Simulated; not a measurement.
# Sn6Hf10, PBE: a self-consistent calculation at fixed positions

Program: an electronic-structure code (development build), plane waves with its own PAW datasets. The cell is strained, with displaced atoms. It was generated, and needn't be a real material.

## Input

Lengths are in Å, energies in eV and positions fractional. Keys for the starting density, mixing and convergence are left out.

```yaml
crystal:
  lattice:
    - [8.412319, 0.000373, -0.005719]
    - [-4.205836, 7.288108, 0.013882]
    - [-0.003917, 0.008717, 5.738074]
  atoms:
    - { symbol: Sn, position: [0.610136, 0.004658, 0.245199] }
    - { symbol: Sn, position: [0.621751, 0.628359, 0.733715] }
    - { symbol: Sn, position: [0.990151, 0.612509, 0.245524] }
    - { symbol: Sn, position: [0.410703, 0.008706, 0.757328] }
    - { symbol: Sn, position: [0.385904, 0.396986, 0.246178] }
    - { symbol: Sn, position: [0.987846, 0.378258, 0.757104] }
    - { symbol: Hf, position: [0.33619, 0.66624, 0.009691] }
    - { symbol: Hf, position: [0.660208, 0.335519, 0.51045] }
    - { symbol: Hf, position: [0.660173, 0.328625, 0.992713] }
    - { symbol: Hf, position: [0.349206, 0.672546, 0.492302] }
    - { symbol: Hf, position: [0.234376, 0.004903, 0.243562] }
    - { symbol: Hf, position: [0.237056, 0.25144, 0.758745] }
    - { symbol: Hf, position: [0.983635, 0.225063, 0.241362] }
    - { symbol: Hf, position: [0.76939, 0.996253, 0.773351] }
    - { symbol: Hf, position: [0.738182, 0.739738, 0.256921] }
    - { symbol: Hf, position: [0.98225, 0.750104, 0.734491] }
kpoints:
  mp_grid: { grid: [3, 3, 3], shift: [0.0, 0.0, 0.5] }
magnetization:
  spin_polarized: false
scf:
  occupations: { method: fermi_dirac, width: 0.0109 }
  lower_state_search: "off"
hamiltonian:
  pseudopotentials: { kind: paw }
  xc: pbe
basis:
  ecutwfc: 420
```

## Result

- Free energy: -193363.6020 eV per cell, -12085.2251 eV per atom (its zero depends on the PAW datasets)
- Energy extrapolated to zero smearing: -193363.6006 eV per cell
- Valence electrons: 344
- k-points at the start of the run: 14
- Spin: not polarised

Electrons near each atom are the smooth valence density's integral over a sphere (radii in Å: Sn 1.40, Hf 1.40). The spheres may overlap, only waves up to 11 Å⁻¹ are summed, and the values aren't ionic charges.

| Atom | Electrons |
|---|---|
| Sn 1 | 12.60 |
| Sn 2 | 12.70 |
| Sn 3 | 12.53 |
| Sn 4 | 12.53 |
| Sn 5 | 12.61 |
| Sn 6 | 12.57 |
| Hf 7 | 24.10 |
| Hf 8 | 24.12 |
| Hf 9 | 24.15 |
| Hf 10 | 24.10 |
| Hf 11 | 23.79 |
| Hf 12 | 23.82 |
| Hf 13 | 23.85 |
| Hf 14 | 23.92 |
| Hf 15 | 23.92 |
| Hf 16 | 23.85 |

Long-wave Fourier components of the smooth valence density, as its integral over the cell times exp(-iG·r), in electrons:

| h k l | d, Å | Re | Im |
|---|---|---|---|
| 0 1 0 | 7.288 | -9.28 | 0.19 |
| 1 0 0 | 7.286 | -12.8 | 9.14 |
| 1 -1 0 | 7.286 | -0.28 | 3.79 |
| 0 0 1 | 5.738 | 4.42 | -0.33 |
| 0 1 1 | 4.515 | 8.85 | -8.11 |
| 1 -1 -1 | 4.514 | -4.71 | 5.02 |
| 1 0 1 | 4.509 | -4.00 | 1.43 |
| 1 0 -1 | 4.507 | 7.76 | -5.10 |
| 1 -1 1 | 4.502 | -1.43 | 6.04 |
| 0 1 -1 | 4.502 | 1.31 | -6.53 |
| 1 1 0 | 4.208 | 18.3 | -4.88 |
| 1 -2 0 | 4.207 | 16.1 | -0.50 |
| 2 -1 0 | 4.206 | 23.7 | -2.28 |
| 0 2 0 | 3.644 | -55.7 | -9.90 |

This state isn't known to be the ground state.
